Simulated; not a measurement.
# Zn2Cl4Al3Li3Si3, r2SCAN: a self-consistent calculation at fixed positions

Program: an electronic-structure code (development build), plane waves with its own PAW datasets. The cell is a stack of two films. It was generated, and needn't be a real material.

## Input

Lengths are in Å, energies in eV and positions fractional. Keys for the starting density, mixing and convergence are left out.

```yaml
crystal:
  lattice:
    - [4.072335, 0.091922, 0.062027]
    - [2.115772, 3.602123, 0.000561]
    - [0.357651, -0.202756, 22.894494]
  atoms:
    - { symbol: Zn, position: [0.198868, 0.8578, 0.114993] }
    - { symbol: Zn, position: [0.975361, 0.39682, 0.339653] }
    - { symbol: Cl, position: [0.554774, 0.16991, 0.062222] }
    - { symbol: Cl, position: [0.138417, 0.858975, 0.278365] }
    - { symbol: Cl, position: [0.903902, 0.500655, 0.167927] }
    - { symbol: Cl, position: [0.707091, 0.088006, 0.406265] }
    - { symbol: Al, position: [0.702801, 0.068172, 0.515984] }
    - { symbol: Al, position: [0.091897, 0.310186, 0.692864] }
    - { symbol: Al, position: [0.454753, 0.708963, 0.859054] }
    - { symbol: Li, position: [0.442772, 0.747393, 0.600853] }
    - { symbol: Li, position: [0.845805, 0.959508, 0.765754] }
    - { symbol: Li, position: [0.062735, 0.394891, 0.941038] }
    - { symbol: Si, position: [0.139504, 0.337452, 0.569714] }
    - { symbol: Si, position: [0.409873, 0.744441, 0.714826] }
    - { symbol: Si, position: [0.724958, 0.049818, 0.895152] }
kpoints:
  mp_grid: { grid: [5, 5, 1], shift: [0.0, 0.5, 0.5] }
magnetization:
  spin_polarized: false
scf:
  occupations: { method: fermi_dirac }
  lower_state_search: "off"
hamiltonian:
  pseudopotentials: { kind: paw }
  xc: r2scan
basis:
  ecutwfc: 500
```

## Result

- Free energy: -15143.5063 eV per cell, -1009.5671 eV per atom (its zero depends on the PAW datasets)
- Energy extrapolated to zero smearing: -15143.4562 eV per cell
- Valence electrons: 82
- k-points at the start of the run: 13
- Spin: not polarised

Electrons near each atom are the smooth valence density's integral over a sphere (radii in Å: Zn 1.40, Cl 1.28, Al 1.40, Li 1.40, Si 1.40). The spheres may overlap, only waves up to 11 Å⁻¹ are summed, and the values aren't ionic charges.

| Atom | Electrons |
|---|---|
| Zn 1 | 10.72 |
| Zn 2 | 10.78 |
| Cl 3 | 6.18 |
| Cl 4 | 6.16 |
| Cl 5 | 6.17 |
| Cl 6 | 6.19 |
| Al 7 | 1.92 |
| Al 8 | 2.32 |
| Al 9 | 2.00 |
| Li 10 | 3.02 |
| Li 11 | 2.86 |
| Li 12 | 2.65 |
| Si 13 | 3.35 |
| Si 14 | 3.61 |
| Si 15 | 3.38 |

Long-wave Fourier components of the smooth valence density, as its integral over the cell times exp(-iG·r), in electrons:

| h k l | d, Å | Re | Im |
|---|---|---|---|
| 0 0 1 | 22.884 | 2.68 | -18.3 |
| 0 0 2 | 11.442 | -5.82 | -3.72 |
| 0 0 3 | 7.628 | 4.28 | -10.0 |
| 0 0 4 | 5.721 | -19.8 | -9.91 |
| 0 0 5 | 4.577 | -13.7 | 15.1 |
| 0 0 6 | 3.814 | -5.74 | 2.69 |
| 1 1 0 | 3.601 | 2.34 | -4.56 |
| 1 1 1 | 3.568 | 0.28 | 1.18 |
| 0 1 0 | 3.553 | 3.94 | -0.31 |
| 1 1 -1 | 3.547 | 10.1 | 3.85 |
| 0 1 -1 | 3.521 | 5.71 | 2.62 |
| 0 1 1 | 3.501 | 3.22 | 7.07 |
| 1 0 0 | 3.463 | 12.8 | -2.80 |
| 1 1 2 | 3.454 | -5.21 | -0.01 |

This state isn't known to be the ground state.
